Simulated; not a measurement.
# Ti2C2, B3LYP: a self-consistent calculation at fixed positions

Program: an electronic-structure code (development build), plane waves with its own PAW datasets. The cell is strained, with displaced atoms. It was generated, and needn't be a real material.

## Input

Lengths are in Å, energies in eV and positions fractional. Keys for the starting density, mixing and convergence are left out.

```yaml
crystal:
  lattice:
    - [-2.315544, 0.015062, 2.329873]
    - [2.322466, 0.013332, 2.336795]
    - [-0.00173, 4.626297, 0.028394]
  atoms:
    - { symbol: Ti, position: [0.986598, 0.013044, 0.98005], spin: 1.0 }
    - { symbol: Ti, position: [0.492641, 0.534626, 0.512493], spin: 1.0 }
    - { symbol: C, position: [0.003152, 0.96045, 0.475306] }
    - { symbol: C, position: [0.498885, 0.50172, 0.966587] }
kpoints:
  mp_grid: { grid: [3, 3, 2], shift: [0, 0, 0] }
magnetization:
  spin_polarized: true
scf:
  occupations: { method: fermi_dirac }
hamiltonian:
  pseudopotentials: { kind: paw }
  xc: b3lyp
basis:
  ecutwfc: 420
```

## Result

The hybrid ran on the mesh above. Its free energy and density were then corrected to a 6×6×4 mesh, by adding the change that a BLYP run showed between the two meshes.

- Free energy: -5516.1296 eV per cell, -1379.0324 eV per atom (its zero depends on the PAW datasets)
- Valence electrons: 32
- k-points at the start of the run: 10
- Spin: collinear
- Total spin moment of the cell: about 0.0 μB

Electrons near each atom are the smooth valence density's integral over a sphere (radii in Å: Ti 1.40, C 1.06). The spheres may overlap, only waves up to 11 Å⁻¹ are summed, and the values aren't ionic charges. The spin moments are the program's own, from other spheres that don't overlap.

| Atom | Electrons | Spin moment, μB |
|---|---|---|
| Ti 1 | 10.84 | -0.01 |
| Ti 2 | 10.99 | 0.01 |
| C 3 | 3.73 | -0.01 |
| C 4 | 3.73 | 0.02 |

Long-wave Fourier components of the smooth valence density, as its integral over the cell times exp(-iG·r), in electrons:

| h k l | d, Å | Re | Im |
|---|---|---|---|
| 0 0 1 | 4.626 | -0.09 | 2.11 |
| 0 1 0 | 3.295 | 0.05 | 1.77 |
| 1 0 0 | 3.285 | -0.04 | 0.22 |
| 0 1 1 | 2.694 | 8.78 | -2.98 |
| 1 0 1 | 2.690 | 8.78 | 0.39 |
| 0 1 -1 | 2.673 | 8.68 | -2.00 |
| 1 0 -1 | 2.667 | 8.82 | 1.38 |
| 1 1 0 | 2.333 | 14.7 | -0.56 |
| 1 -1 0 | 2.319 | 14.3 | 1.96 |
| 0 0 2 | 2.313 | 14.1 | 1.76 |
| 1 1 1 | 2.094 | 0.17 | 1.68 |
| 1 -1 1 | 2.074 | -0.16 | 0.99 |
| 1 1 -1 | 2.073 | -0.05 | -0.57 |
| 1 -1 -1 | 2.072 | 0.36 | -1.20 |

This state isn't known to be the ground state.
